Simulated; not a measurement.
# Ce4Ag4Ge4, PBE: a self-consistent calculation at fixed positions

Program: an electronic-structure code (development build), plane waves with its own PAW datasets. The cell is strained, with displaced atoms. It was generated, and needn't be a real material.

## Input

Lengths are in Å, energies in eV and positions fractional. Keys for the starting density, mixing and convergence are left out.

```yaml
crystal:
  lattice:
    - [6.71107, 4.11745, 0.090966]
    - [-2.105059, 3.88888, -0.091582]
    - [2.457883, 3.913143, 7.860479]
  atoms:
    - { symbol: Ce, position: [0.388032, 0.402191, 0.255355] }
    - { symbol: Ce, position: [0.907625, 0.897983, 0.22837] }
    - { symbol: Ce, position: [0.12912, 0.099286, 0.757656] }
    - { symbol: Ce, position: [0.600019, 0.657775, 0.748967] }
    - { symbol: Ag, position: [0.168417, 0.526151, 0.979362] }
    - { symbol: Ag, position: [0.701749, 0.004754, 0.977804] }
    - { symbol: Ag, position: [0.113395, 0.783893, 0.497081] }
    - { symbol: Ag, position: [0.568405, 0.248708, 0.497738] }
    - { symbol: Ge, position: [0.454776, 0.762758, 0.448227] }
    - { symbol: Ge, position: [0.918428, 0.308083, 0.454719] }
    - { symbol: Ge, position: [0.346421, 0.016204, 0.955356] }
    - { symbol: Ge, position: [0.882475, 0.519528, 0.927276] }
kpoints:
  mp_grid: { grid: [3, 4, 3], shift: [0.5, 0.0, 0.0] }
magnetization:
  spin_polarized: false
scf:
  occupations: { method: fermi_dirac }
  lower_state_search: "off"
hamiltonian:
  pseudopotentials: { kind: paw }
  xc: pbe
basis:
  ecutwfc: 420
```

## Result

- Free energy: -73849.0853 eV per cell, -6154.0904 eV per atom (its zero depends on the PAW datasets)
- Energy extrapolated to zero smearing: -73848.5518 eV per cell
- Valence electrons: 180
- k-points at the start of the run: 19
- Spin: not polarised

Electrons near each atom are the smooth valence density's integral over a sphere (radii in Å: Ce 1.40, Ag 1.40, Ge 1.40). The spheres may overlap, only waves up to 11 Å⁻¹ are summed, and the values aren't ionic charges.

| Atom | Electrons |
|---|---|
| Ce 1 | 9.30 |
| Ce 2 | 9.32 |
| Ce 3 | 9.42 |
| Ce 4 | 9.33 |
| Ag 5 | 18.38 |
| Ag 6 | 18.21 |
| Ag 7 | 18.16 |
| Ag 8 | 18.32 |
| Ge 9 | 13.20 |
| Ge 10 | 12.94 |
| Ge 11 | 13.13 |
| Ge 12 | 13.18 |

Long-wave Fourier components of the smooth valence density, as its integral over the cell times exp(-iG·r), in electrons:

| h k l | d, Å | Re | Im |
|---|---|---|---|
| 0 0 1 | 7.854 | 0.48 | 5.85 |
| 1 0 1 | 7.099 | 9.82 | 2.57 |
| 1 0 0 | 6.961 | 1.33 | -4.24 |
| 1 0 2 | 4.408 | -0.19 | -0.50 |
| 1 0 -1 | 4.309 | 9.14 | -0.78 |
| 0 1 0 | 4.295 | 2.30 | 4.68 |
| 0 1 1 | 4.203 | 0.45 | 3.61 |
| 1 1 1 | 3.941 | -24.5 | 0.79 |
| 2 0 1 | 3.930 | -23.9 | 0.33 |
| 0 0 2 | 3.927 | 66.2 | 35.7 |
| 1 -1 0 | 3.761 | -27.0 | -0.24 |
| 1 1 0 | 3.558 | 0.46 | 12.4 |
| 2 0 2 | 3.550 | -16.9 | -14.4 |
| 1 1 2 | 3.488 | 11.6 | 9.45 |

This state isn't known to be the ground state.
